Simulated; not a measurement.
# TmB2Co3, PBE: a self-consistent calculation at fixed positions

Program: an electronic-structure code (development build), plane waves with its own PAW datasets. The cell matches entry 1510625 of the Crystallography Open Database, at 1.009 times its volume per atom.

## Input

Lengths are in Å, energies in eV and positions fractional. Keys for the starting density, mixing and convergence are left out.

```yaml
crystal:
  lattice:
    - [2.50271, 4.334818, 0.0]
    - [-2.50271, 4.334818, 0.0]
    - [0.0, 0.0, 3.027722]
  atoms:
    - { symbol: Tm, position: [0.0, 0.0, 0.0] }
    - { symbol: B, position: [0.3333, 0.3334, 0.0] }
    - { symbol: B, position: [0.6666, 0.6667, 0.0] }
    - { symbol: Co, position: [0.5, 0.5, 0.5] }
    - { symbol: Co, position: [0.5, 0.0, 0.5] }
    - { symbol: Co, position: [0.0, 0.5, 0.5] }
kpoints:
  mp_grid: { grid: [4, 4, 6], shift: [0.0, 0.0, 0.0] }
magnetization:
  spin_polarized: false
scf:
  occupations: { method: fermi_dirac }
  lower_state_search: "off"
hamiltonian:
  pseudopotentials: { kind: paw }
  xc: pbe
basis:
  ecutwfc: 420
```

## Result

- Free energy: -28604.1627 eV per cell, -4767.3604 eV per atom (its zero depends on the PAW datasets)
- Energy extrapolated to zero smearing: -28603.9069 eV per cell
- Valence electrons: 80
- k-points at the start of the run: 28
- Spin: not polarised

Electrons near each atom are the smooth valence density's integral over a sphere (radii in Å: Tm 1.40, B 1.15, Co 1.39). The spheres may overlap, only waves up to 11 Å⁻¹ are summed, and the values aren't ionic charges.

| Atom | Electrons |
|---|---|
| Tm 1 | 20.97 |
| B 2 | 2.97 |
| B 3 | 2.97 |
| Co 4 | 17.31 |
| Co 5 | 17.31 |
| Co 6 | 17.31 |

Long-wave Fourier components of the smooth valence density, as its integral over the cell times exp(-iG·r), in electrons:

| h k l | d, Å | Re | Im |
|---|---|---|---|
| 0 1 0 | 4.335 | 2.07 | 0.00 |
| 1 0 0 | 4.335 | 2.07 | 0.00 |
| 1 1 0 | 4.335 | 2.07 | 0.00 |
| 0 0 1 | 3.028 | -19.4 | 0.00 |
| 1 -1 0 | 2.503 | 4.47 | 0.00 |
| 1 2 0 | 2.503 | 4.47 | 0.00 |
| 2 1 0 | 2.503 | 4.47 | 0.00 |
| 0 1 1 | 2.482 | 24.2 | 0.00 |
| 0 1 -1 | 2.482 | 24.2 | 0.00 |
| 1 0 1 | 2.482 | 24.2 | 0.00 |
| 1 0 -1 | 2.482 | 24.2 | 0.00 |
| 1 1 1 | 2.482 | 24.2 | 0.00 |
| 1 1 -1 | 2.482 | 24.2 | 0.00 |
| 0 2 0 | 2.167 | 42.3 | 0.00 |

This state isn't known to be the ground state.
